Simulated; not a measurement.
# SnTl2As2S6, PBE: a self-consistent calculation at fixed positions

Program: an electronic-structure code (development build), plane waves with its own PAW datasets. The cell is a slab in vacuum. It was generated, and needn't be a real material.

## Input

Lengths are in Å, energies in eV and positions fractional. Keys for the starting density, mixing and convergence are left out.

```yaml
crystal:
  lattice:
    - [9.829336, 0.0, 0.0]
    - [-2.514472, -6.498487, 0.0]
    - [0.0, 0.0, 16.700213]
  atoms:
    - { symbol: Sn, position: [0.111006, 0.005563, 0.074689] }
    - { symbol: Tl, position: [0.769062, 0.282971, 0.092294] }
    - { symbol: Tl, position: [0.456405, 0.592685, 0.045734] }
    - { symbol: As, position: [0.408978, 0.100705, 0.232358] }
    - { symbol: As, position: [0.149789, 0.449276, 0.168151] }
    - { symbol: S, position: [0.35786, 0.122317, 0.080617] }
    - { symbol: S, position: [0.575644, 0.416475, 0.247916] }
    - { symbol: S, position: [0.509442, 0.874804, 0.218968] }
    - { symbol: S, position: [0.850396, 0.797475, 0.04366] }
    - { symbol: S, position: [0.011037, 0.17058, 0.173652] }
    - { symbol: S, position: [0.004766, 0.664058, 0.184903] }
kpoints:
  mp_grid: { grid: [2, 3, 1], shift: [0.5, 0.0, 0.0] }
magnetization:
  spin_polarized: false
scf:
  occupations: { method: fermi_dirac }
  lower_state_search: "off"
hamiltonian:
  pseudopotentials: { kind: paw }
  xc: pbe
basis:
  ecutwfc: 420
```

## Result

- Free energy: -44035.0764 eV per cell, -4003.1888 eV per atom (its zero depends on the PAW datasets)
- Energy extrapolated to zero smearing: -44035.0028 eV per cell
- Valence electrons: 106
- k-points at the start of the run: 3
- Spin: not polarised

Electrons near each atom are the smooth valence density's integral over a sphere (radii in Å: Sn 1.40, Tl 1.40, As 1.40, S 1.32). The spheres may overlap, only waves up to 11 Å⁻¹ are summed, and the values aren't ionic charges.

| Atom | Electrons |
|---|---|
| Sn 1 | 12.32 |
| Tl 2 | 11.10 |
| Tl 3 | 11.09 |
| As 4 | 14.09 |
| As 5 | 14.30 |
| S 6 | 5.31 |
| S 7 | 5.16 |
| S 8 | 5.25 |
| S 9 | 5.09 |
| S 10 | 5.70 |
| S 11 | 5.07 |

Long-wave Fourier components of the smooth valence density, as its integral over the cell times exp(-iG·r), in electrons:

| h k l | d, Å | Re | Im |
|---|---|---|---|
| 0 0 1 | 16.700 | 60.6 | -70.9 |
| 1 0 0 | 9.167 | -3.41 | -16.1 |
| 0 0 2 | 8.350 | -8.78 | -60.4 |
| 1 0 1 | 8.036 | -8.57 | -2.60 |
| 1 0 -1 | 8.036 | 19.6 | -10.4 |
| 1 -1 0 | 6.528 | 1.43 | -7.12 |
| 0 1 0 | 6.498 | 2.81 | -14.8 |
| 1 0 2 | 6.173 | -2.31 | -2.46 |
| 1 0 -2 | 6.173 | 18.0 | 20.7 |
| 1 -1 1 | 6.080 | 1.74 | 7.51 |
| 1 -1 -1 | 6.080 | 14.4 | -6.76 |
| 0 1 1 | 6.056 | -14.6 | -6.57 |
| 0 1 -1 | 6.056 | 15.3 | -2.20 |
| 0 0 3 | 5.567 | -18.8 | -14.2 |

This state isn't known to be the ground state.
